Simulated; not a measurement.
# HSe2, a composed functional: a self-consistent calculation at fixed positions

Program: an electronic-structure code (development build), plane waves with its own PAW datasets. The cell is a known structure type with other elements put in, then strained and with its atoms displaced. It was generated, and needn't be a real material.

## Input

Lengths are in Å, energies in eV and positions fractional. Keys for the starting density, mixing and convergence are left out.

```yaml
crystal:
  lattice:
    - [3.540784, 0.048965, -0.051105]
    - [-1.727987, 2.958049, 0.008049]
    - [-0.086718, -0.034296, 5.603069]
  atoms:
    - { symbol: H, position: [0.984467, 0.012926, 0.005601] }
    - { symbol: Se, position: [0.305298, 0.663997, 0.257161] }
    - { symbol: Se, position: [0.651311, 0.324535, 0.744226] }
kpoints:
  mp_grid: { grid: [6, 6, 3], shift: [0.0, 0.5, 0.5] }
magnetization:
  spin_polarized: false
scf:
  occupations: { method: fermi_dirac }
  lower_state_search: "off"
hamiltonian:
  pseudopotentials: { kind: paw }
  xc: { exchange: { b88: 0.48, rpw86: 0.52 }, correlation: pbe }
basis:
  ecutwfc: 420
```

## Result

- Free energy: -10996.4479 eV per cell, -3665.4826 eV per atom (its zero depends on the PAW datasets)
- Energy extrapolated to zero smearing: -10996.3934 eV per cell
- Valence electrons: 33
- k-points at the start of the run: 54
- Spin: not polarised

Electrons near each atom are the smooth valence density's integral over a sphere (radii in Å: H 0.66, Se 1.40). The spheres may overlap, only waves up to 11 Å⁻¹ are summed, and the values aren't ionic charges.

| Atom | Electrons |
|---|---|
| H 1 | 0.44 |
| Se 2 | 14.50 |
| Se 3 | 14.50 |

Long-wave Fourier components of the smooth valence density, as its integral over the cell times exp(-iG·r), in electrons:

| h k l | d, Å | Re | Im |
|---|---|---|---|
| 0 0 1 | 5.601 | -0.31 | -0.02 |
| 1 0 0 | 3.081 | -9.48 | -1.32 |
| 1 -1 0 | 3.007 | -11.2 | -1.08 |
| 0 1 0 | 2.982 | -9.81 | -0.42 |
| 0 0 2 | 2.800 | -20.0 | 0.14 |
| 1 0 -1 | 2.736 | 18.6 | 2.62 |
| 1 -1 -1 | 2.671 | -15.6 | -1.57 |
| 1 0 1 | 2.664 | -16.5 | -2.23 |
| 0 1 -1 | 2.644 | -16.4 | -0.71 |
| 1 -1 1 | 2.628 | 17.2 | 1.68 |
| 0 1 1 | 2.619 | 18.0 | 0.50 |
| 1 0 -2 | 2.106 | 6.68 | 0.98 |
| 1 -1 -2 | 2.069 | 10.1 | 1.16 |
| 0 1 -2 | 2.053 | 9.12 | 0.39 |

This state isn't known to be the ground state.
